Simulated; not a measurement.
# O4Al2Rb2, PBE: a self-consistent calculation at fixed positions

Program: an electronic-structure code (development build), plane waves with its own PAW datasets. The cell is disordered. It was generated, and needn't be a real material.

## Input

Lengths are in Å, energies in eV and positions fractional. Keys for the starting density, mixing and convergence are left out.

```yaml
crystal:
  lattice:
    - [5.342202, -0.109667, -0.015186]
    - [0.11622, 4.957949, 0.457523]
    - [-0.327002, 0.822607, 5.045647]
  atoms:
    - { symbol: O, position: [0.962077, 0.324197, 0.19404] }
    - { symbol: O, position: [0.608722, 0.205527, 0.987966] }
    - { symbol: O, position: [0.948644, 0.201653, 0.53474] }
    - { symbol: O, position: [0.692964, 0.30931, 0.663791] }
    - { symbol: Al, position: [0.305541, 0.257491, 0.680079] }
    - { symbol: Al, position: [0.314531, 0.418219, 0.07443] }
    - { symbol: Rb, position: [0.214341, 0.840277, 0.366437] }
    - { symbol: Rb, position: [0.74798, 0.758691, 0.844825] }
kpoints:
  mp_grid: { grid: [4, 4, 4], shift: [0.5, 0.5, 0.0] }
magnetization:
  spin_polarized: false
scf:
  occupations: { method: fermi_dirac }
  lower_state_search: "off"
hamiltonian:
  pseudopotentials: { kind: paw }
  xc: pbe
basis:
  ecutwfc: 420
```

## Result

- Free energy: -9869.4386 eV per cell, -1233.6798 eV per atom (its zero depends on the PAW datasets)
- Energy extrapolated to zero smearing: -9869.4077 eV per cell
- Valence electrons: 48
- k-points at the start of the run: 32
- Spin: not polarised

Electrons near each atom are the smooth valence density's integral over a sphere (radii in Å: O 0.95, Al 1.40, Rb 1.40). The spheres may overlap, only waves up to 11 Å⁻¹ are summed, and the values aren't ionic charges.

| Atom | Electrons |
|---|---|
| O 1 | 5.49 |
| O 2 | 5.55 |
| O 3 | 5.50 |
| O 4 | 5.49 |
| Al 5 | 2.36 |
| Al 6 | 2.38 |
| Rb 7 | 7.60 |
| Rb 8 | 7.59 |

Long-wave Fourier components of the smooth valence density, as the integral over the cell of the density times exp(-iG·r), in electrons:

| h k l | d, Å | Re | Im |
|---|---|---|---|
| 1 0 0 | 5.329 | 4.45 | 8.49 |
| 0 0 1 | 4.948 | -0.53 | 2.43 |
| 0 1 0 | 4.823 | 0.94 | -10.6 |
| 0 1 1 | 3.987 | -1.93 | 0.05 |
| 1 0 -1 | 3.766 | 4.35 | 12.0 |
| 1 1 0 | 3.613 | 7.26 | -4.34 |
| 1 -1 0 | 3.539 | -7.74 | -0.34 |
| 1 0 1 | 3.501 | -17.2 | -0.77 |
| 1 -1 -1 | 3.258 | -0.90 | -7.59 |
| 1 1 1 | 3.131 | -13.4 | 5.96 |
| 0 1 -1 | 3.090 | -2.11 | 1.06 |
| 1 1 -1 | 2.744 | -3.19 | 7.60 |
| 2 0 0 | 2.665 | -2.61 | -3.59 |
| 1 -1 1 | 2.607 | 3.28 | 2.74 |

This state isn't known to be the ground state.
